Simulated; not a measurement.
# Fe2Rb2S4, r2SCAN +U: a self-consistent calculation at fixed positions

Program: an electronic-structure code (development build), plane waves with its own PAW datasets. The cell matches entry 1008341 of the Crystallography Open Database, at 0.987 times its volume per atom.

## Input

Lengths are in Å, energies in eV and positions fractional. Keys for the starting density, mixing and convergence are left out.

```yaml
crystal:
  lattice:
    - [3.60657524, 5.85514672, 0.0]
    - [3.60657524, -5.85514672, 0.0]
    - [2.03449672, 0.0, -5.03555561]
  atoms:
    - { symbol: Fe, position: [0.0, 0.0, 0.75] }
    - { symbol: Fe, position: [0.0, 0.0, 0.25] }
    - { symbol: Rb, position: [0.355, 0.645, 0.75] }
    - { symbol: Rb, position: [0.645, 0.355, 0.25] }
    - { symbol: S, position: [0.312, 0.106, 0.9] }
    - { symbol: S, position: [0.894, 0.688, 0.6] }
    - { symbol: S, position: [0.688, 0.894, 0.1] }
    - { symbol: S, position: [0.106, 0.312, 0.4] }
kpoints:
  mp_grid: { grid: [3, 3, 4], shift: [0.5, 0.5, 0.5] }
magnetization:
  spin_polarized: true
scf:
  occupations: { method: cold, width: 0.0169 }
hamiltonian:
  pseudopotentials: { kind: paw }
  xc: r2scan
  hubbard:
    projectors: all-electron-ortho-atomic
    sites: [{ species: Fe, l: d, u_eff: 5.98 }]
basis:
  ecutwfc: 500
```

## Result

- Free energy: -19153.6224 eV per cell, -2394.2028 eV per atom (its zero depends on the PAW datasets)
- Energy extrapolated to zero smearing: -19153.6224 eV per cell
- Valence electrons: 74
- k-points at the start of the run: 18 (the crystal's symmetry wasn't imposed)
- Spin: collinear
- Total spin moment of the cell: about 0.0 μB

Electrons near each atom are the smooth valence density's integral over a sphere (radii in Å: Fe 1.40, Rb 1.40, S 1.32). The spheres may overlap, only waves up to 11 Å⁻¹ are summed, and the values aren't ionic charges. The spin moments are the program's own, from other spheres that don't overlap.

| Atom | Electrons | Spin moment, μB |
|---|---|---|
| Fe 1 | 15.51 | 3.79 |
| Fe 2 | 15.51 | -3.79 |
| Rb 3 | 7.46 | 0.00 |
| Rb 4 | 7.46 | 0.00 |
| S 5 | 5.41 | 0.00 |
| S 6 | 5.41 | 0.00 |
| S 7 | 5.41 | 0.00 |
| S 8 | 5.41 | 0.00 |

Long-wave Fourier components of the smooth valence density, as its integral over the cell times exp(-iG·r), in electrons:

| h k l | d, Å | Re | Im |
|---|---|---|---|
| 1 -1 0 | 5.855 | 30.4 | 0.00 |
| 0 1 0 | 5.808 | 23.8 | 0.00 |
| 1 0 0 | 5.808 | 23.8 | 0.00 |
| 0 1 1 | 4.620 | -3.06 | 0.00 |
| 1 0 1 | 4.620 | 3.06 | 0.00 |
| 1 -1 1 | 3.818 | -2.02 | 0.00 |
| 1 -1 -1 | 3.818 | 2.02 | 0.00 |
| 1 -2 0 | 3.371 | 31.2 | 0.00 |
| 2 -1 0 | 3.371 | 31.2 | 0.00 |
| 1 1 0 | 3.344 | 22.3 | 0.00 |
| 0 1 -1 | 3.309 | 14.5 | 0.00 |
| 1 0 -1 | 3.309 | -14.5 | 0.00 |
| 1 -2 -1 | 3.083 | 3.13 | 0.00 |
| 2 -1 1 | 3.083 | -3.13 | 0.00 |

This state isn't known to be the ground state.
